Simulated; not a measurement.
# NaBa2ReO6, PBE: a self-consistent calculation at fixed positions

Program: an electronic-structure code (development build), plane waves with its own PAW datasets. The cell matches entry 1530581 of the Crystallography Open Database, at 1.029 times its volume per atom.

## Input

Lengths are in Å, energies in eV and positions fractional. Keys for the starting density, mixing and convergence are left out.

```yaml
crystal:
  lattice:
    - [0.0, 4.178537, 4.178537]
    - [4.178537, 0.0, 4.178537]
    - [4.178537, 4.178537, 0.0]
  atoms:
    - { symbol: Na, position: [0.5, 0.5, 0.5] }
    - { symbol: Ba, position: [0.25, 0.25, 0.25] }
    - { symbol: Ba, position: [0.75, 0.75, 0.75] }
    - { symbol: Re, position: [0.0, 0.0, 0.0] }
    - { symbol: O, position: [0.776, 0.224, 0.224] }
    - { symbol: O, position: [0.224, 0.776, 0.224] }
    - { symbol: O, position: [0.224, 0.776, 0.776] }
    - { symbol: O, position: [0.776, 0.224, 0.776] }
    - { symbol: O, position: [0.224, 0.224, 0.776] }
    - { symbol: O, position: [0.776, 0.776, 0.224] }
kpoints:
  mp_grid: { grid: [4, 4, 4], shift: [0.0, 0.0, 0.0] }
magnetization:
  spin_polarized: false
scf:
  occupations: { method: fermi_dirac }
  lower_state_search: "off"
hamiltonian:
  pseudopotentials: { kind: paw }
  xc: pbe
basis:
  ecutwfc: 420
```

## Result

- Free energy: -27666.5347 eV per cell, -2766.6535 eV per atom (its zero depends on the PAW datasets)
- Energy extrapolated to zero smearing: -27666.5347 eV per cell
- Valence electrons: 80
- k-points at the start of the run: 8
- Spin: not polarised

Electrons near each atom are the smooth valence density's integral over a sphere (radii in Å: Na 1.40, Ba 1.40, Re 1.40, O 0.95). The spheres may overlap, only waves up to 11 Å⁻¹ are summed, and the values aren't ionic charges.

| Atom | Electrons |
|---|---|
| Na 1 | 8.58 |
| Ba 2 | 7.34 |
| Ba 3 | 7.34 |
| Re 4 | 15.15 |
| O 5 | 5.73 |
| O 6 | 5.73 |
| O 7 | 5.73 |
| O 8 | 5.73 |
| O 9 | 5.73 |
| O 10 | 5.73 |

Long-wave Fourier components of the smooth valence density, as its integral over the cell times exp(-iG·r), in electrons:

| h k l | d, Å | Re | Im |
|---|---|---|---|
| 0 0 1 | 4.825 | 8.79 | 0.00 |
| 0 1 0 | 4.825 | 8.79 | 0.00 |
| 1 0 0 | 4.825 | 8.79 | 0.00 |
| 1 1 1 | 4.825 | 8.79 | 0.00 |
| 0 1 1 | 4.178 | 18.1 | 0.00 |
| 1 0 1 | 4.178 | 18.1 | 0.00 |
| 1 1 0 | 4.178 | 18.1 | 0.00 |
| 0 1 -1 | 2.955 | 13.1 | 0.00 |
| 1 0 -1 | 2.955 | 13.1 | 0.00 |
| 1 1 2 | 2.955 | 13.1 | 0.00 |
| 1 2 1 | 2.955 | 13.1 | 0.00 |
| 1 -1 0 | 2.955 | 13.1 | 0.00 |
| 2 1 1 | 2.955 | 13.1 | 0.00 |
| 1 2 2 | 2.520 | -0.86 | 0.00 |

This state isn't known to be the ground state.
